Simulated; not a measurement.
# Na8O6Co2, r2SCAN: a self-consistent calculation at fixed positions

Program: an electronic-structure code (development build), plane waves with its own PAW datasets. The cell is strained, with displaced atoms. It was generated, and needn't be a real material.

## Input

Lengths are in Å, energies in eV and positions fractional. Keys for the starting density, mixing and convergence are left out.

```yaml
crystal:
  lattice:
    - [-0.00299, 5.614, -0.001871]
    - [5.349294, -2.809859, -0.005175]
    - [3.220518, 0.0007, -7.280111]
  atoms:
    - { symbol: Na, position: [0.305331, 0.293705, 0.513936] }
    - { symbol: Na, position: [0.987716, 0.288912, 0.009037] }
    - { symbol: O, position: [0.332605, 0.659155, 0.871067] }
    - { symbol: O, position: [0.330669, 0.66448, 0.374837] }
    - { symbol: Na, position: [0.936909, 0.56037, 0.342688] }
    - { symbol: Na, position: [0.629814, 0.570812, 0.839] }
    - { symbol: Co, position: [0.660846, 0.018216, 0.709325] }
    - { symbol: Co, position: [0.356986, 0.021758, 0.210681] }
    - { symbol: O, position: [0.905242, 0.933682, 0.657251] }
    - { symbol: O, position: [0.024502, 0.931774, 0.151317] }
    - { symbol: Na, position: [0.741736, 0.844634, 0.427713] }
    - { symbol: Na, position: [0.108521, 0.848642, 0.931849] }
    - { symbol: O, position: [0.682049, 0.33683, 0.642831] }
    - { symbol: O, position: [0.637486, 0.323725, 0.140143] }
    - { symbol: Na, position: [0.127716, 0.682149, 0.605595] }
    - { symbol: Na, position: [0.565576, 0.696141, 0.102916] }
kpoints:
  mp_grid: { grid: [4, 4, 3], shift: [0.0, 0.0, 0.0] }
magnetization:
  spin_polarized: false
scf:
  occupations: { method: fermi_dirac, width: 0.0348 }
  lower_state_search: "off"
hamiltonian:
  pseudopotentials: { kind: paw }
  xc: r2scan
basis:
  ecutwfc: 500
```

## Result

- Free energy: -25584.1820 eV per cell, -1599.0114 eV per atom (its zero depends on the PAW datasets)
- Energy extrapolated to zero smearing: -25584.1381 eV per cell
- Valence electrons: 142
- k-points at the start of the run: 26
- Spin: not polarised

Electrons near each atom are the smooth valence density's integral over a sphere (radii in Å: Na 1.40, O 0.95, Co 1.39). The spheres may overlap, only waves up to 11 Å⁻¹ are summed, and the values aren't ionic charges.

| Atom | Electrons |
|---|---|
| Na 1 | 8.62 |
| Na 2 | 8.62 |
| O 3 | 5.69 |
| O 4 | 5.69 |
| Na 5 | 8.86 |
| Na 6 | 8.98 |
| Co 7 | 17.58 |
| Co 8 | 17.83 |
| O 9 | 5.75 |
| O 10 | 5.74 |
| Na 11 | 8.55 |
| Na 12 | 8.58 |
| O 13 | 5.68 |
| O 14 | 5.74 |
| Na 15 | 8.49 |
| Na 16 | 8.46 |

Long-wave Fourier components of the smooth valence density, as its integral over the cell times exp(-iG·r), in electrons:

| h k l | d, Å | Re | Im |
|---|---|---|---|
| 0 0 1 | 7.276 | 0.04 | 0.55 |
| 0 1 1 | 5.135 | 0.94 | -0.79 |
| 0 1 0 | 4.888 | 13.4 | 19.1 |
| 1 -1 0 | 4.871 | -6.85 | -4.56 |
| 1 0 0 | 4.866 | -7.71 | 5.04 |
| 1 -1 -1 | 4.487 | 20.2 | -3.34 |
| 1 0 1 | 4.486 | -18.9 | -3.10 |
| 0 1 2 | 3.732 | -39.0 | -24.6 |
| 1 -1 1 | 3.716 | -15.9 | -4.18 |
| 1 0 -1 | 3.712 | 16.1 | -4.24 |
| 0 0 2 | 3.638 | -8.69 | -14.0 |
| 0 1 -1 | 3.460 | 1.53 | 0.82 |
| 1 0 2 | 3.246 | 24.1 | -5.45 |
| 1 -1 -2 | 3.245 | 24.1 | 6.08 |

This state isn't known to be the ground state.
